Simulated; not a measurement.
# Si4Ru6Tb2, r2SCAN: a self-consistent calculation at fixed positions

Program: an electronic-structure code (development build), plane waves with its own PAW datasets. The cell is a known structure type with other elements put in, then strained and with its atoms displaced. It was generated, and needn't be a real material.

## Input

Lengths are in Å, energies in eV and positions fractional. Keys for the starting density, mixing and convergence are left out.

```yaml
crystal:
  lattice:
    - [2.824667, 4.897852, -0.003075]
    - [-2.827273, 4.899357, -0.008457]
    - [0.006751, -0.008351, 7.100499]
  atoms:
    - { symbol: Si, position: [0.318266, 0.344289, 0.99589] }
    - { symbol: Si, position: [0.683991, 0.670999, 0.503703] }
    - { symbol: Si, position: [0.678688, 0.643006, 0.993089] }
    - { symbol: Si, position: [0.349043, 0.306344, 0.49589] }
    - { symbol: Ru, position: [0.449523, 0.537128, 0.251663] }
    - { symbol: Ru, position: [0.498886, 0.991229, 0.745533] }
    - { symbol: Ru, position: [0.034449, 0.495856, 0.245485] }
    - { symbol: Ru, position: [0.541363, 0.490946, 0.745839] }
    - { symbol: Ru, position: [0.526183, 0.005229, 0.255788] }
    - { symbol: Ru, position: [0.986328, 0.528518, 0.751211] }
    - { symbol: Tb, position: [0.00909, 0.005085, 0.021703] }
    - { symbol: Tb, position: [0.976432, 0.02862, 0.506795] }
kpoints:
  mp_grid: { grid: [4, 4, 3], shift: [0.5, 0.0, 0.0] }
magnetization:
  spin_polarized: false
scf:
  occupations: { method: fermi_dirac }
  lower_state_search: standard
hamiltonian:
  pseudopotentials: { kind: paw }
  xc: r2scan
basis:
  ecutwfc: 500
```

## Result

- Free energy: -57809.6096 eV per cell, -4817.4675 eV per atom (its zero depends on the PAW datasets)
- Energy extrapolated to zero smearing: -57809.4162 eV per cell
- Valence electrons: 150
- k-points at the start of the run: 24
- Spin: not polarised

Electrons near each atom are the smooth valence density's integral over a sphere (radii in Å: Si 1.40, Ru 1.40, Tb 1.40). The spheres may overlap, only waves up to 11 Å⁻¹ are summed, and the values aren't ionic charges.

| Atom | Electrons |
|---|---|
| Si 1 | 4.06 |
| Si 2 | 4.15 |
| Si 3 | 4.08 |
| Si 4 | 4.14 |
| Ru 5 | 15.44 |
| Ru 6 | 15.48 |
| Ru 7 | 15.57 |
| Ru 8 | 15.50 |
| Ru 9 | 15.46 |
| Ru 10 | 15.56 |
| Tb 11 | 16.72 |
| Tb 12 | 16.73 |

Long-wave Fourier components of the smooth valence density, as its integral over the cell times exp(-iG·r), in electrons:

| h k l | d, Å | Re | Im |
|---|---|---|---|
| 0 0 1 | 7.101 | -1.10 | -1.34 |
| 1 1 0 | 4.899 | -0.86 | 2.04 |
| 0 1 0 | 4.897 | -0.36 | 1.07 |
| 1 0 0 | 4.895 | 0.43 | 1.30 |
| 1 1 -1 | 4.037 | -7.53 | 1.04 |
| 0 1 -1 | 4.037 | -1.26 | 3.63 |
| 1 0 1 | 4.031 | -6.82 | -4.73 |
| 1 0 -1 | 4.029 | 10.7 | -1.81 |
| 1 1 1 | 4.028 | 7.89 | -2.84 |
| 0 1 1 | 4.026 | -1.59 | 0.54 |
| 0 0 2 | 3.550 | -34.6 | -5.01 |
| 0 1 -2 | 2.878 | 38.3 | -2.51 |
| 1 1 -2 | 2.878 | 38.8 | 0.01 |
| 1 0 2 | 2.874 | 37.8 | -2.92 |

This state isn't known to be the ground state.
